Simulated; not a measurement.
# Sr2CrO4, PBE +U: a self-consistent calculation at fixed positions

Program: an electronic-structure code (development build), plane waves with its own PAW datasets. The cell is a known structure type with other elements put in, at an estimated volume. It was generated, and needn't be a real material.

## Input

Lengths are in Å, energies in eV and positions fractional. Keys for the starting density, mixing and convergence are left out.

```yaml
crystal:
  lattice:
    - [0.0, 3.852366, 0.0]
    - [3.852366, 0.0, 0.0]
    - [1.926183, 1.926183, -6.339297]
  atoms:
    - { symbol: Sr, position: [0.3526, 0.3526, 0.2948] }
    - { symbol: Sr, position: [0.6474, 0.6474, 0.7052] }
    - { symbol: Cr, position: [0.0, 0.0, 0.0] }
    - { symbol: O, position: [0.5, 0.0, 0.0] }
    - { symbol: O, position: [0.0, 0.5, 0.0] }
    - { symbol: O, position: [0.1625, 0.1625, 0.675] }
    - { symbol: O, position: [0.8375, 0.8375, 0.325] }
kpoints:
  mp_grid: { grid: [5, 5, 3], shift: [0.5, 0.5, 0.5] }
magnetization:
  spin_polarized: true
scf:
  occupations: { method: fermi_dirac }
hamiltonian:
  pseudopotentials: { kind: paw }
  xc: pbe
  hubbard:
    projectors: all-electron-ortho-atomic
    sites: [{ species: Cr, l: d, u_eff: 4.44 }]
    double_counting: amf
total_charge: -1
basis:
  ecutwfc: 420
```

## Result

- Free energy: -12734.6700 eV per cell, -1819.2386 eV per atom (its zero depends on the PAW datasets)
- Energy extrapolated to zero smearing: -12734.6700 eV per cell
- Valence electrons: 59
- k-points at the start of the run: 24
- Spin: collinear
- Total spin moment of the cell: about -1.0 μB

Electrons near each atom are the smooth valence density's integral over a sphere (radii in Å: Sr 1.40, Cr 1.40, O 0.95). The spheres may overlap, only waves up to 11 Å⁻¹ are summed, and the values aren't ionic charges. The spin moments are the program's own, from other spheres that don't overlap.

| Atom | Electrons | Spin moment, μB |
|---|---|---|
| Sr 1 | 8.19 | 0.00 |
| Sr 2 | 8.19 | 0.00 |
| Cr 3 | 14.40 | -0.70 |
| O 4 | 5.80 | -0.06 |
| O 5 | 5.80 | -0.06 |
| O 6 | 5.68 | -0.01 |
| O 7 | 5.68 | -0.01 |

Eigenvalues of the Hubbard occupation matrices (spin up; spin down):

- Cr 3 3d: 0.13 0.14 0.28 0.30 0.99; 0.12 0.26 0.28 0.99 0.99

Long-wave Fourier components of the smooth valence density, as its integral over the cell times exp(-iG·r), in electrons:

| h k l | d, Å | Re | Im |
|---|---|---|---|
| 0 0 1 | 6.339 | 14.3 | 0.00 |
| 0 1 0 | 3.686 | 8.77 | 0.00 |
| 0 1 1 | 3.686 | 8.76 | 0.00 |
| 1 0 0 | 3.686 | 8.77 | 0.00 |
| 1 0 1 | 3.686 | 8.76 | 0.00 |
| 0 0 2 | 3.170 | 5.06 | 0.00 |
| 0 1 2 | 2.847 | 8.31 | 0.00 |
| 0 1 -1 | 2.847 | 8.32 | 0.00 |
| 1 0 2 | 2.847 | 8.31 | 0.00 |
| 1 0 -1 | 2.847 | 8.32 | 0.00 |
| 1 1 1 | 2.724 | 17.0 | 0.00 |
| 1 -1 0 | 2.724 | 17.0 | 0.00 |
| 1 1 0 | 2.503 | -5.48 | 0.00 |
| 1 1 2 | 2.503 | -5.48 | 0.00 |

This state isn't known to be the ground state.
